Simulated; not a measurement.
# Zr3, r2SCAN: a self-consistent calculation at fixed positions

Program: an electronic-structure code (development build), plane waves with its own PAW datasets. The system is an isolated atom, molecule or cluster in a periodic box.

## Input

Lengths are in Å, energies in eV and positions fractional. Keys for the starting density, mixing and convergence are left out.

```yaml
crystal:
  lattice:
    - [11.782411, 0.0, 0.0]
    - [0.0, 15.32739, 0.0]
    - [0.0, 0.0, 11.608404]
  atoms:
    - { symbol: Zr, position: [0.424408216, 0.519674968, 0.430769987] }
    - { symbol: Zr, position: [0.511473857, 0.326249417, 0.515804481] }
    - { symbol: Zr, position: [0.575591784, 0.673750583, 0.569230013] }
kpoints:
  mp_grid: { grid: [1, 1, 1], shift: [0.0, 0.0, 0.0] }
magnetization:
  spin_polarized: false
scf:
  occupations: { method: gaussian, width: 0.0578 }
  lower_state_search: "off"
hamiltonian:
  pseudopotentials: { kind: paw }
  xc: r2scan
basis:
  ecutwfc: 500
```

## Result

- Free energy: -12567.7214 eV per cell, -4189.2405 eV per atom (its zero depends on the PAW datasets)
- Energy extrapolated to zero smearing: -12567.7214 eV per cell
- Valence electrons: 36
- k-points at the start of the run: 1
- Spin: not polarised

Electrons near each atom are the smooth valence density's integral over a sphere (radii in Å: Zr 1.40). The spheres may overlap, only waves up to 11 Å⁻¹ are summed, and the values aren't ionic charges.

| Atom | Electrons |
|---|---|
| Zr 1 | 9.75 |
| Zr 2 | 9.72 |
| Zr 3 | 9.74 |

Long-wave Fourier components of the smooth valence density, as its integral over the cell times exp(-iG·r), in electrons:

| h k l | d, Å | Re | Im |
|---|---|---|---|
| 0 1 0 | 15.327 | -22.2 | 1.34 |
| 1 0 0 | 11.782 | -31.4 | 0.82 |
| 0 0 1 | 11.608 | -31.7 | 1.13 |
| 1 1 0 | 9.341 | 16.2 | 2.03 |
| 1 -1 0 | 9.341 | 22.4 | 2.36 |
| 0 1 1 | 9.254 | 17.0 | 1.48 |
| 0 1 -1 | 9.254 | 22.0 | -2.22 |
| 1 0 1 | 8.269 | 23.7 | -1.76 |
| 1 0 -1 | 8.269 | 32.0 | 0.29 |
| 0 2 0 | 7.664 | -1.71 | -2.35 |
| 1 1 1 | 7.278 | -9.60 | -5.84 |
| 1 1 -1 | 7.278 | -19.2 | 0.87 |
| 1 -1 1 | 7.278 | -18.9 | -1.01 |
| 1 -1 -1 | 7.278 | -20.4 | -1.57 |

This state isn't known to be the ground state.
